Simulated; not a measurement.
# Au6Gd2, r2SCAN: a self-consistent calculation at fixed positions

Program: an electronic-structure code (development build), plane waves with its own PAW datasets. The cell is a known structure type with other elements put in, at an estimated volume. It was generated, and needn't be a real material.

## Input

Lengths are in Å, energies in eV and positions fractional. Keys for the starting density, mixing and convergence are left out.

```yaml
crystal:
  lattice:
    - [5.91719142, 0.0, 0.0]
    - [0.0, 4.78905005, 0.0]
    - [0.0, 0.0, 5.21487746]
  atoms:
    - { symbol: Au, position: [0.0, 0.5, 0.67] }
    - { symbol: Au, position: [0.5, 0.0, 0.33] }
    - { symbol: Gd, position: [0.0, 0.0, 0.33] }
    - { symbol: Gd, position: [0.5, 0.5, 0.67] }
    - { symbol: Au, position: [0.25, 0.0, 0.833] }
    - { symbol: Au, position: [0.75, 0.0, 0.833] }
    - { symbol: Au, position: [0.75, 0.5, 0.167] }
    - { symbol: Au, position: [0.25, 0.5, 0.167] }
kpoints:
  mp_grid: { grid: [3, 4, 4], shift: [0.5, 0.0, 0.5] }
magnetization:
  spin_polarized: false
scf:
  occupations: { method: fermi_dirac }
  lower_state_search: standard
hamiltonian:
  pseudopotentials: { kind: paw }
  xc: r2scan
basis:
  ecutwfc: 500
```

## Result

- Free energy: -97662.5770 eV per cell, -12207.8221 eV per atom (its zero depends on the PAW datasets)
- Energy extrapolated to zero smearing: -97662.4190 eV per cell
- Valence electrons: 150
- k-points at the start of the run: 24 (the crystal's symmetry wasn't imposed)
- Spin: not polarised

Electrons near each atom are the smooth valence density's integral over a sphere (radii in Å: Au 1.40, Gd 1.40). The spheres may overlap, only waves up to 11 Å⁻¹ are summed, and the values aren't ionic charges.

| Atom | Electrons |
|---|---|
| Au 1 | 17.97 |
| Au 2 | 17.97 |
| Gd 3 | 16.01 |
| Gd 4 | 16.01 |
| Au 5 | 17.99 |
| Au 6 | 17.99 |
| Au 7 | 17.99 |
| Au 8 | 17.99 |

Long-wave Fourier components of the smooth valence density, as its integral over the cell times exp(-iG·r), in electrons:

| h k l | d, Å | Re | Im |
|---|---|---|---|
| 0 0 1 | 5.215 | 2.36 | 0.00 |
| 1 0 1 | 3.912 | 0.00 | 2.48 |
| 1 0 -1 | 3.912 | 0.00 | -2.48 |
| 1 1 0 | 3.723 | -2.83 | 0.00 |
| 1 -1 0 | 3.723 | -2.83 | 0.00 |
| 0 1 1 | 3.527 | 0.00 | 2.02 |
| 0 1 -1 | 3.527 | 0.00 | -2.02 |
| 1 1 1 | 3.030 | 1.23 | 0.00 |
| 1 1 -1 | 3.030 | 1.23 | 0.00 |
| 1 -1 1 | 3.030 | 1.23 | 0.00 |
| 1 -1 -1 | 3.030 | 1.23 | 0.00 |
| 2 0 0 | 2.959 | -2.32 | 0.00 |
| 0 0 2 | 2.607 | -41.4 | 0.00 |
| 2 0 1 | 2.573 | -38.5 | 0.00 |

This state isn't known to be the ground state.
